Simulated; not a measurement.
# PtTb2Ge4Al6, r2SCAN: a self-consistent calculation at fixed positions

Program: an electronic-structure code (development build), plane waves with its own PAW datasets. The cell is a known structure type with other elements put in, then strained and with its atoms displaced. It was generated, and needn't be a real material.

## Input

Lengths are in Å, energies in eV and positions fractional. Keys for the starting density, mixing and convergence are left out.

```yaml
crystal:
  lattice:
    - [4.200411, -0.001098, -0.002038]
    - [-2.101157, 3.641501, -0.000514]
    - [-2.10886, 1.206958, 17.132956]
  atoms:
    - { symbol: Pt, position: [0.012307, 0.039958, 0.005782] }
    - { symbol: Tb, position: [0.39022, 0.485236, 0.297308] }
    - { symbol: Tb, position: [0.544533, 0.435181, 0.713179] }
    - { symbol: Ge, position: [0.168289, 0.883527, 0.412453] }
    - { symbol: Ge, position: [0.871554, 0.104602, 0.606538] }
    - { symbol: Al, position: [0.572575, 0.293521, 0.047281] }
    - { symbol: Al, position: [0.319534, 0.683813, 0.940627] }
    - { symbol: Al, position: [0.809594, 0.167489, 0.436663] }
    - { symbol: Al, position: [0.182301, 0.866355, 0.56048] }
    - { symbol: Ge, position: [0.788902, 0.276017, 0.189504] }
    - { symbol: Ge, position: [0.345498, 0.785197, 0.800943] }
    - { symbol: Al, position: [0.071407, 0.941801, 0.143088] }
    - { symbol: Al, position: [0.966011, 0.051346, 0.843389] }
kpoints:
  mp_grid: { grid: [5, 5, 1], shift: [0.0, 0.0, 0.0] }
magnetization:
  spin_polarized: false
scf:
  occupations: { method: fermi_dirac }
  lower_state_search: standard
hamiltonian:
  pseudopotentials: { kind: paw }
  xc: r2scan
basis:
  ecutwfc: 500
```

## Result

- Free energy: -52898.5711 eV per cell, -4069.1209 eV per atom (its zero depends on the PAW datasets)
- Energy extrapolated to zero smearing: -52898.3969 eV per cell
- Valence electrons: 130
- k-points at the start of the run: 13
- Spin: not polarised

Electrons near each atom are the smooth valence density's integral over a sphere (radii in Å: Pt 1.40, Tb 1.40, Ge 1.40, Al 1.40). The spheres may overlap, only waves up to 11 Å⁻¹ are summed, and the values aren't ionic charges.

| Atom | Electrons |
|---|---|
| Pt 1 | 17.43 |
| Tb 2 | 16.79 |
| Tb 3 | 16.90 |
| Ge 4 | 13.35 |
| Ge 5 | 13.24 |
| Al 6 | 2.75 |
| Al 7 | 2.18 |
| Al 8 | 2.13 |
| Al 9 | 2.14 |
| Ge 10 | 13.29 |
| Ge 11 | 13.47 |
| Al 12 | 2.37 |
| Al 13 | 2.20 |

Long-wave Fourier components of the smooth valence density, as its integral over the cell times exp(-iG·r), in electrons:

| h k l | d, Å | Re | Im |
|---|---|---|---|
| 0 0 1 | 17.132 | -1.68 | 1.61 |
| 0 0 2 | 8.566 | -18.8 | -1.36 |
| 0 0 3 | 5.711 | 20.1 | -7.33 |
| 0 0 4 | 4.283 | 13.2 | 0.45 |
| 0 1 0 | 3.632 | 6.48 | -9.35 |
| 1 -1 -1 | 3.630 | 2.66 | 2.23 |
| 1 0 0 | 3.628 | 0.35 | -6.53 |
| 0 1 1 | 3.604 | -3.98 | 2.14 |
| 1 -1 0 | 3.603 | 11.3 | 5.75 |
| 1 0 -1 | 3.602 | 8.96 | 12.3 |
| 0 1 -1 | 3.504 | 13.5 | -8.37 |
| 1 -1 -2 | 3.502 | 0.42 | -1.49 |
| 1 0 1 | 3.499 | 3.69 | -6.15 |
| 0 1 2 | 3.431 | 10.3 | 1.82 |

This state isn't known to be the ground state.
